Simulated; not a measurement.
# Ga2AuRh, PBE with spin-orbit coupling: a self-consistent calculation at fixed positions

Program: an electronic-structure code (development build), plane waves with its own PAW datasets. The cell is a known structure type with other elements put in, then strained and with its atoms displaced. It was generated, and needn't be a real material.

## Input

Lengths are in Å, energies in eV and positions fractional. Keys for the starting density, mixing and convergence are left out.

```yaml
crystal:
  lattice:
    - [-0.103968, 3.023895, 3.031943]
    - [2.993306, -0.010425, 2.938401]
    - [2.96071, 2.897757, 0.02217]
  atoms:
    - { symbol: Ga, position: [0.192786, 0.286527, 0.231915] }
    - { symbol: Ga, position: [0.686394, 0.785225, 0.795936] }
    - { symbol: Au, position: [0.480976, 0.507902, 0.538537] }
    - { symbol: Rh, position: [0.947712, 0.996323, 0.054294], spin: 1, spin_axis: [0.71465, 0.69946, 0.00535] }
kpoints:
  mp_grid: { grid: [5, 5, 5], shift: [0.5, 0.0, 0.5] }
magnetization:
  noncollinear: true
  spin_orbit: true
scf:
  occupations: { method: fermi_dirac }
hamiltonian:
  pseudopotentials: { kind: paw_fr }
  xc: pbe
basis:
  ecutwfc: 420
```

## Result

- Free energy: -27157.5505 eV per cell, -6789.3876 eV per atom (its zero depends on the PAW datasets)
- Energy extrapolated to zero smearing: -27157.5242 eV per cell
- Valence electrons: 62
- k-points at the start of the run: 125
- Spin: spinor wavefunctions, with every site's spin moment under 0.01 μB

Electrons near each atom are the smooth valence density's integral over a sphere (radii in Å: Ga 1.40, Au 1.40, Rh 1.40). The spheres may overlap, only waves up to 11 Å⁻¹ are summed, and the values aren't ionic charges.

| Atom | Electrons |
|---|---|
| Ga 1 | 12.65 |
| Ga 2 | 12.62 |
| Au 3 | 18.31 |
| Rh 4 | 16.67 |

Long-wave Fourier components of the smooth valence density, as its integral over the cell times exp(-iG·r), in electrons:

| h k l | d, Å | Re | Im |
|---|---|---|---|
| 1 0 0 | 3.576 | -2.03 | 2.21 |
| 0 1 0 | 3.430 | -1.12 | 0.95 |
| 1 1 1 | 3.416 | -4.27 | 2.11 |
| 0 0 1 | 3.380 | 2.50 | -1.21 |
| 0 1 1 | 3.026 | 4.58 | -1.28 |
| 1 1 0 | 2.972 | 3.76 | 1.75 |
| 1 0 1 | 2.962 | 5.15 | -6.72 |
| 1 -1 0 | 2.166 | 27.1 | 12.0 |
| 1 0 -1 | 2.144 | 25.8 | 13.8 |
| 2 1 1 | 2.139 | 27.7 | 8.25 |
| 1 2 1 | 2.097 | 28.5 | -3.65 |
| 1 1 2 | 2.071 | 26.6 | -5.53 |
| 0 1 -1 | 2.059 | 27.4 | 1.99 |
| 1 -1 -1 | 1.860 | 1.29 | 2.90 |

This state isn't known to be the ground state.
